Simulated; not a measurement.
# Ta2O6Cd2, r2SCAN: a self-consistent calculation at fixed positions

Program: an electronic-structure code (development build), plane waves with its own PAW datasets. The cell is a known structure type with other elements put in, at an estimated volume, with no exact symmetry. It was generated, and needn't be a real material.

## Input

Lengths are in Å, energies in eV and positions fractional. Keys for the starting density, mixing and convergence are left out.

```yaml
crystal:
  lattice:
    - [5.43338601, -0.11493312, 0.1008222]
    - [-2.81622848, 4.90359858, -0.02261132]
    - [0.1497408, -3.20420274, 4.6361169]
  atoms:
    - { symbol: Ta, position: [0.004522, 0.998475, 0.989758] }
    - { symbol: Ta, position: [0.499189, 0.997545, 0.496435] }
    - { symbol: O, position: [0.812641, 0.512291, 0.758227] }
    - { symbol: O, position: [0.240061, 0.052209, 0.744905] }
    - { symbol: O, position: [0.702399, 0.944633, 0.754872] }
    - { symbol: O, position: [0.744004, 0.943035, 0.249775] }
    - { symbol: O, position: [0.206108, 0.512471, 0.251195] }
    - { symbol: O, position: [0.308454, 0.058321, 0.2596] }
    - { symbol: Cd, position: [0.253757, 0.500631, 0.745163] }
    - { symbol: Cd, position: [0.743732, 0.493422, 0.241485] }
kpoints:
  mp_grid: { grid: [4, 5, 4], shift: [0.0, 0.0, 0.0] }
magnetization:
  spin_polarized: false
scf:
  occupations: { method: gaussian, width: 0.0622 }
  lower_state_search: "off"
hamiltonian:
  pseudopotentials: { kind: paw }
  xc: r2scan
basis:
  ecutwfc: 500
```

## Result

- Free energy: -39842.4257 eV per cell, -3984.2426 eV per atom (its zero depends on the PAW datasets)
- Energy extrapolated to zero smearing: -39842.4223 eV per cell
- Valence electrons: 102
- k-points at the start of the run: 42
- Spin: not polarised

Electrons near each atom are the smooth valence density's integral over a sphere (radii in Å: Ta 1.40, O 0.95, Cd 1.40). The spheres may overlap, only waves up to 11 Å⁻¹ are summed, and the values aren't ionic charges.

| Atom | Electrons |
|---|---|
| Ta 1 | 11.96 |
| Ta 2 | 11.93 |
| O 3 | 5.78 |
| O 4 | 5.89 |
| O 5 | 5.78 |
| O 6 | 5.85 |
| O 7 | 5.78 |
| O 8 | 5.77 |
| Cd 9 | 18.54 |
| Cd 10 | 18.54 |

Long-wave Fourier components of the smooth valence density, as its integral over the cell times exp(-iG·r), in electrons:

| h k l | d, Å | Re | Im |
|---|---|---|---|
| 0 0 1 | 4.652 | 0.28 | 0.37 |
| 0 1 -1 | 4.557 | -0.05 | -0.28 |
| 1 -1 0 | 4.521 | 0.74 | -0.19 |
| 1 0 0 | 4.464 | -0.89 | -0.37 |
| 1 -1 1 | 4.017 | -5.57 | 0.48 |
| 0 1 0 | 4.002 | -5.49 | 0.51 |
| 1 0 -1 | 3.805 | -5.42 | -0.38 |
| 1 0 1 | 2.843 | 30.4 | 3.68 |
| 1 -2 1 | 2.827 | 28.2 | 0.60 |
| 0 1 -2 | 2.814 | 30.0 | -3.29 |
| 1 -1 -1 | 2.792 | 29.6 | -2.56 |
| 1 1 -1 | 2.725 | 27.2 | -0.38 |
| 2 -1 0 | 2.714 | 27.2 | -0.94 |
| 1 -1 2 | 2.444 | -0.78 | -0.09 |

This state isn't known to be the ground state.
